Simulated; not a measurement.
# YbBi5Co, PBE with spin-orbit coupling: a self-consistent calculation at fixed positions

Program: an electronic-structure code (development build), plane waves with its own PAW datasets. The cell is a known structure type with other elements put in, at an estimated volume. It was generated, and needn't be a real material.

## Input

Lengths are in Å, energies in eV and positions fractional. Keys for the starting density, mixing and convergence are left out.

```yaml
crystal:
  lattice:
    - [4.906397, 0.0, 0.0]
    - [0.0, 4.906397, 0.0]
    - [0.0, 0.0, 7.999397]
  atoms:
    - { symbol: Yb, position: [0.0, 0.0, 0.0] }
    - { symbol: Bi, position: [0.5, 0.5, 0.0] }
    - { symbol: Bi, position: [0.5, 0.0, 0.30469] }
    - { symbol: Bi, position: [0.0, 0.5, 0.30469] }
    - { symbol: Bi, position: [0.5, 0.0, 0.69531] }
    - { symbol: Bi, position: [0.0, 0.5, 0.69531] }
    - { symbol: Co, position: [0.0, 0.0, 0.5] }
kpoints:
  mp_grid: { grid: [4, 4, 3], shift: [0.0, 0.0, 0.0] }
magnetization:
  noncollinear: true
  spin_orbit: true
scf:
  occupations: { method: fermi_dirac, width: 0.0795 }
hamiltonian:
  pseudopotentials: { kind: paw_fr }
  xc: pbe
basis:
  ecutwfc: 420
```

## Result

- Free energy: -81129.4047 eV per cell, -11589.9150 eV per atom (its zero depends on the PAW datasets)
- Energy extrapolated to zero smearing: -81129.3361 eV per cell
- Valence electrons: 116
- k-points at the start of the run: 12
- Spin: spinor wavefunctions, with every site's spin moment under 0.01 μB

Electrons near each atom are the smooth valence density's integral over a sphere (radii in Å: Yb 1.40, Bi 1.40, Co 1.39). The spheres may overlap, only waves up to 11 Å⁻¹ are summed, and the values aren't ionic charges.

| Atom | Electrons |
|---|---|
| Yb 1 | 21.96 |
| Bi 2 | 12.88 |
| Bi 3 | 12.87 |
| Bi 4 | 12.87 |
| Bi 5 | 12.87 |
| Bi 6 | 12.87 |
| Co 7 | 16.36 |

Long-wave Fourier components of the smooth valence density, as its integral over the cell times exp(-iG·r), in electrons:

| h k l | d, Å | Re | Im |
|---|---|---|---|
| 0 0 1 | 7.999 | 1.45 | 0.00 |
| 0 1 0 | 4.906 | 23.8 | 0.00 |
| 1 0 0 | 4.906 | 23.8 | 0.00 |
| 0 1 1 | 4.182 | -5.78 | 0.00 |
| 0 1 -1 | 4.182 | -5.78 | 0.00 |
| 1 0 1 | 4.182 | -5.78 | 0.00 |
| 1 0 -1 | 4.182 | -5.78 | 0.00 |
| 0 0 2 | 4.000 | 11.8 | 0.00 |
| 1 1 0 | 3.469 | 3.88 | 0.00 |
| 1 -1 0 | 3.469 | 3.88 | 0.00 |
| 1 1 1 | 3.183 | 23.6 | 0.00 |
| 1 1 -1 | 3.183 | 23.6 | 0.00 |
| 1 -1 1 | 3.183 | 23.6 | 0.00 |
| 1 -1 -1 | 3.183 | 23.6 | 0.00 |

A later search on this cell and these settings reached a state 1.2 meV per atom lower, so the state above isn't the ground state.
